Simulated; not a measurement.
# Sc6Os2C8, PBE: a self-consistent calculation at fixed positions

Program: an electronic-structure code (development build), plane waves with its own PAW datasets. The cell is a slab in vacuum. It was generated, and needn't be a real material.

## Input

Lengths are in Å, energies in eV and positions fractional. Keys for the starting density, mixing and convergence are left out.

```yaml
crystal:
  lattice:
    - [6.808749, 0.0, 0.0]
    - [0.628361, -5.571672, 0.0]
    - [0.0, 0.0, 12.627378]
  atoms:
    - { symbol: Sc, position: [0.068267, 0.300949, 0.08869] }
    - { symbol: Sc, position: [0.221865, 0.912373, 0.291259] }
    - { symbol: Sc, position: [0.705143, 0.030625, 0.078617] }
    - { symbol: Sc, position: [0.842642, 0.659095, 0.274025] }
    - { symbol: Sc, position: [0.497596, 0.53523, 0.126749] }
    - { symbol: Sc, position: [0.612039, 0.191163, 0.319767] }
    - { symbol: Os, position: [0.111244, 0.798394, 0.090648] }
    - { symbol: Os, position: [0.240742, 0.446189, 0.293041] }
    - { symbol: C, position: [0.40317, 0.207149, 0.177132] }
    - { symbol: C, position: [0.571402, 0.83358, 0.373184] }
    - { symbol: C, position: [0.34037, 0.003584, 0.117281] }
    - { symbol: C, position: [0.496244, 0.618139, 0.313514] }
    - { symbol: C, position: [0.742155, 0.448368, 0.014432] }
    - { symbol: C, position: [0.908723, 0.050816, 0.233687] }
    - { symbol: C, position: [0.79598, 0.607786, 0.081143] }
    - { symbol: C, position: [0.994031, 0.257555, 0.275231] }
kpoints:
  mp_grid: { grid: [3, 3, 1], shift: [0.0, 0.5, 0.0] }
magnetization:
  spin_polarized: false
scf:
  occupations: { method: gaussian, width: 0.0142 }
  lower_state_search: "off"
hamiltonian:
  pseudopotentials: { kind: paw }
  xc: pbe
basis:
  ecutwfc: 420
```

## Result

- Free energy: -37587.4689 eV per cell, -2349.2168 eV per atom (its zero depends on the PAW datasets)
- Energy extrapolated to zero smearing: -37587.4672 eV per cell
- Valence electrons: 130
- k-points at the start of the run: 5
- Spin: not polarised

Electrons near each atom are the smooth valence density's integral over a sphere (radii in Å: Sc 1.40, Os 1.40, C 1.06). The spheres may overlap, only waves up to 11 Å⁻¹ are summed, and the values aren't ionic charges.

| Atom | Electrons |
|---|---|
| Sc 1 | 9.70 |
| Sc 2 | 9.87 |
| Sc 3 | 9.57 |
| Sc 4 | 9.73 |
| Sc 5 | 10.01 |
| Sc 6 | 9.78 |
| Os 7 | 14.81 |
| Os 8 | 15.07 |
| C 9 | 4.11 |
| C 10 | 3.73 |
| C 11 | 4.00 |
| C 12 | 3.92 |
| C 13 | 4.14 |
| C 14 | 4.02 |
| C 15 | 4.28 |
| C 16 | 4.06 |

Long-wave Fourier components of the smooth valence density, as its integral over the cell times exp(-iG·r), in electrons:

| h k l | d, Å | Re | Im |
|---|---|---|---|
| 0 0 1 | 12.627 | 33.1 | -93.9 |
| 1 0 0 | 6.766 | 3.52 | -8.02 |
| 0 0 2 | 6.314 | -26.3 | -20.2 |
| 1 0 1 | 5.964 | -0.12 | 1.12 |
| 1 0 -1 | 5.964 | 20.8 | 2.59 |
| 0 1 0 | 5.572 | -4.82 | 2.65 |
| 0 1 1 | 5.098 | 1.67 | 6.77 |
| 0 1 -1 | 5.098 | -0.19 | -2.03 |
| 1 0 2 | 4.616 | 0.95 | 1.63 |
| 1 0 -2 | 4.616 | 3.92 | 20.3 |
| 1 1 0 | 4.559 | 4.57 | 8.64 |
| 1 1 1 | 4.288 | 15.6 | -2.98 |
| 1 1 -1 | 4.288 | -1.50 | 0.47 |
| 0 0 3 | 4.209 | 21.4 | -10.9 |

This state isn't known to be the ground state.
